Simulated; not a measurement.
# O3ErCr, a composed functional: a self-consistent calculation at fixed positions

Program: an electronic-structure code (development build), plane waves with its own PAW datasets. The cell is a known structure type with other elements put in, at an estimated volume. It was generated, and needn't be a real material.

## Input

Lengths are in Å, energies in eV and positions fractional. Keys for the starting density, mixing and convergence are left out.

```yaml
crystal:
  lattice:
    - [3.825673, 0.0, 0.0]
    - [0.0, 3.825673, 0.0]
    - [0.0, 0.0, 3.825673]
  atoms:
    - { symbol: O, position: [0.5, 0.5, 0.0] }
    - { symbol: O, position: [0.0, 0.5, 0.5] }
    - { symbol: O, position: [0.5, 0.0, 0.5] }
    - { symbol: Er, position: [0.0, 0.0, 0.0] }
    - { symbol: Cr, position: [0.5, 0.5, 0.5] }
kpoints:
  mp_grid: { grid: [5, 5, 5], shift: [0.0, 0.0, 0.0] }
magnetization:
  spin_polarized: false
scf:
  occupations: { method: fermi_dirac }
  lower_state_search: standard
hamiltonian:
  pseudopotentials: { kind: paw }
  xc: { exchange: r2scan, correlation: pbe }
basis:
  ecutwfc: 500
```

## Result

- Free energy: -17188.0016 eV per cell, -3437.6003 eV per atom (its zero depends on the PAW datasets)
- Energy extrapolated to zero smearing: -17187.7727 eV per cell
- Valence electrons: 54
- k-points at the start of the run: 63 (the crystal's symmetry wasn't imposed)
- Spin: not polarised

Electrons near each atom are the smooth valence density's integral over a sphere (radii in Å: O 0.95, Er 1.40, Cr 1.40). The spheres may overlap, only waves up to 11 Å⁻¹ are summed, and the values aren't ionic charges.

| Atom | Electrons |
|---|---|
| O 1 | 5.77 |
| O 2 | 5.77 |
| O 3 | 5.77 |
| Er 4 | 19.76 |
| Cr 5 | 14.74 |

Long-wave Fourier components of the smooth valence density, as the integral over the cell of the density times exp(-iG·r), in electrons:

| h k l | d, Å | Re | Im |
|---|---|---|---|
| 0 0 1 | 3.826 | 0.88 | 0.00 |
| 0 1 0 | 3.826 | 0.88 | 0.00 |
| 1 0 0 | 3.826 | 0.88 | 0.00 |
| 0 1 1 | 2.705 | 17.9 | 0.00 |
| 0 1 -1 | 2.705 | 17.9 | 0.00 |
| 1 0 1 | 2.705 | 17.9 | 0.00 |
| 1 0 -1 | 2.705 | 17.9 | 0.00 |
| 1 1 0 | 2.705 | 17.9 | 0.00 |
| 1 -1 0 | 2.705 | 17.9 | 0.00 |
| 1 1 1 | 2.209 | 14.6 | 0.00 |
| 1 1 -1 | 2.209 | 14.6 | 0.00 |
| 1 -1 1 | 2.209 | 14.6 | 0.00 |
| 1 -1 -1 | 2.209 | 14.6 | 0.00 |
| 0 0 2 | 1.913 | 24.5 | 0.00 |

This state isn't known to be the ground state. Spin polarisation was switched off, and a magnetic state may lie much lower.
